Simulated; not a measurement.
# Tm4InGe4Ni2, a composed functional: a self-consistent calculation at fixed positions

Program: an electronic-structure code (development build), plane waves with its own PAW datasets. The cell is a slab in vacuum. It was generated, and needn't be a real material.

## Input

Lengths are in Å, energies in eV and positions fractional. Keys for the starting density, mixing and convergence are left out.

```yaml
crystal:
  lattice:
    - [6.659293, 0.0, 0.0]
    - [0.050838, 4.144732, 0.0]
    - [0.0, 0.0, 23.10225745]
  atoms:
    - { symbol: Tm, position: [0.416609, 0.381792, 0.36792941] }
    - { symbol: Tm, position: [0.7672, 0.37507, 0.48095592] }
    - { symbol: Tm, position: [0.289104, 0.880802, 0.63207059] }
    - { symbol: Tm, position: [0.263531, 0.380878, 0.51459501] }
    - { symbol: In, position: [0.083005, 0.87584, 0.42435601] }
    - { symbol: Ge, position: [0.98298, 0.869532, 0.54771245] }
    - { symbol: Ge, position: [0.582128, 0.377765, 0.60628802] }
    - { symbol: Ge, position: [0.475379, 0.862608, 0.46267042] }
    - { symbol: Ge, position: [0.7093, 0.865199, 0.38368173] }
    - { symbol: Ni, position: [0.609471, 0.861166, 0.55436769] }
    - { symbol: Ni, position: [0.940947, 0.382975, 0.5941583] }
kpoints:
  mp_grid: { grid: [3, 4, 1], shift: [0.5, 0.0, 0.0] }
magnetization:
  spin_polarized: false
scf:
  occupations: { method: fermi_dirac }
  lower_state_search: "off"
hamiltonian:
  pseudopotentials: { kind: paw }
  xc: { exchange: { b88: 0.41, rpbe: 0.59 }, correlation: pbe }
efield:
  axis: 3
  dipole_correction: true
  amplitude: -0.014
basis:
  ecutwfc: 420
```

## Result

- Free energy: -86243.4007 eV per cell, -7840.3092 eV per atom (its zero depends on the PAW datasets)
- Energy extrapolated to zero smearing: -86242.6452 eV per cell
- Valence electrons: 197
- k-points at the start of the run: 7
- Spin: not polarised

Electrons near each atom are the smooth valence density's integral over a sphere (radii in Å: Tm 1.40, In 1.40, Ge 1.40, Ni 1.38). The spheres may overlap, only waves up to 11 Å⁻¹ are summed, and the values aren't ionic charges.

| Atom | Electrons |
|---|---|
| Tm 1 | 20.91 |
| Tm 2 | 21.01 |
| Tm 3 | 20.90 |
| Tm 4 | 21.06 |
| In 5 | 11.59 |
| Ge 6 | 13.27 |
| Ge 7 | 13.11 |
| Ge 8 | 13.37 |
| Ge 9 | 13.05 |
| Ni 10 | 17.90 |
| Ni 11 | 17.69 |

Long-wave Fourier components of the smooth valence density, as its integral over the cell times exp(-iG·r), in electrons:

| h k l | d, Å | Re | Im |
|---|---|---|---|
| 0 0 1 | 23.102 | -167 | 9.67 |
| 0 0 2 | 11.551 | 95.2 | -17.3 |
| 0 0 3 | 7.701 | -18.8 | 21.1 |
| 1 0 0 | 6.659 | -24.3 | -1.10 |
| 1 0 1 | 6.398 | 22.3 | 7.84 |
| 1 0 -1 | 6.398 | 11.4 | -13.9 |
| 0 0 4 | 5.776 | -26.6 | -19.9 |
| 1 0 2 | 5.769 | -5.64 | -3.92 |
| 1 0 -2 | 5.769 | 5.87 | 26.7 |
| 1 0 3 | 5.037 | -13.8 | -4.03 |
| 1 0 -3 | 5.037 | -13.9 | -26.9 |
| 0 0 5 | 4.620 | 29.2 | 13.7 |
| 1 0 4 | 4.363 | 21.7 | 6.41 |
| 1 0 -4 | 4.363 | 7.13 | 12.1 |

This state isn't known to be the ground state.
